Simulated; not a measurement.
# Ba3CrO, PBE with spin-orbit coupling: a self-consistent calculation at fixed positions

Program: an electronic-structure code (development build), plane waves with its own PAW datasets. The cell is a known structure type with other elements put in, at an estimated volume. It was generated, and needn't be a real material.

## Input

Lengths are in Å, energies in eV and positions fractional. Keys for the starting density, mixing and convergence are left out.

```yaml
crystal:
  lattice:
    - [5.354434, 0.0, 0.0]
    - [0.0, 5.354434, 0.0]
    - [0.0, 0.0, 5.354434]
  atoms:
    - { symbol: Ba, position: [0.5, 0.0, 0.0] }
    - { symbol: Ba, position: [0.0, 0.5, 0.0] }
    - { symbol: Ba, position: [0.0, 0.0, 0.5] }
    - { symbol: Cr, position: [0.5, 0.5, 0.5], spin: 3, spin_axis: [0.0, 0.0, 1.0] }
    - { symbol: O, position: [0.0, 0.0, 0.0] }
kpoints:
  mp_grid: { grid: [4, 4, 4], shift: [0.5, 0.5, 0.5] }
magnetization:
  noncollinear: true
  spin_orbit: true
scf:
  occupations: { method: fermi_dirac }
hamiltonian:
  pseudopotentials: { kind: paw_fr }
  xc: pbe
basis:
  ecutwfc: 420
```

## Result

- Free energy: -21808.8581 eV per cell, -4361.7716 eV per atom (its zero depends on the PAW datasets)
- Energy extrapolated to zero smearing: -21808.7728 eV per cell
- Valence electrons: 50
- k-points at the start of the run: 6
- Spin: spinor wavefunctions
- Total spin moment of the cell: about (0.0, 0.0, 4.7) μB

Electrons near each atom are the smooth valence density's integral over a sphere (radii in Å: Ba 1.40, Cr 1.40, O 0.95). The spheres may overlap, only waves up to 11 Å⁻¹ are summed, and the values aren't ionic charges. The spin moments are the program's own, under a smooth weight round each atom that overlaps its neighbours', so an atom can show some of a neighbour's spin and they needn't add up to the total.

| Atom | Electrons | Spin moment (x, y, z), μB |
|---|---|---|
| Ba 1 | 7.43 | 0.00, 0.00, 0.00 |
| Ba 2 | 7.43 | 0.00, 0.00, 0.00 |
| Ba 3 | 7.43 | 0.00, 0.00, 0.00 |
| Cr 4 | 12.80 | 0.00, 0.00, 3.64 |
| O 5 | 5.63 | 0.00, 0.00, 0.00 |

Long-wave Fourier components of the smooth valence density, as its integral over the cell times exp(-iG·r), in electrons:

| h k l | d, Å | Re | Im |
|---|---|---|---|
| 0 0 1 | 5.354 | 0.19 | 0.00 |
| 0 1 0 | 5.354 | 0.19 | 0.00 |
| 1 0 0 | 5.354 | 0.19 | 0.00 |
| 0 1 1 | 3.786 | 11.0 | 0.00 |
| 0 1 -1 | 3.786 | 11.0 | 0.00 |
| 1 0 1 | 3.786 | 11.0 | 0.00 |
| 1 0 -1 | 3.786 | 11.0 | 0.00 |
| 1 1 0 | 3.786 | 11.0 | 0.00 |
| 1 -1 0 | 3.786 | 11.0 | 0.00 |
| 1 1 1 | 3.091 | -15.6 | 0.00 |
| 1 1 -1 | 3.091 | -15.6 | 0.00 |
| 1 -1 1 | 3.091 | -15.6 | 0.00 |
| 1 -1 -1 | 3.091 | -15.6 | 0.00 |
| 0 0 2 | 2.677 | 21.1 | 0.00 |

This state isn't known to be the ground state.
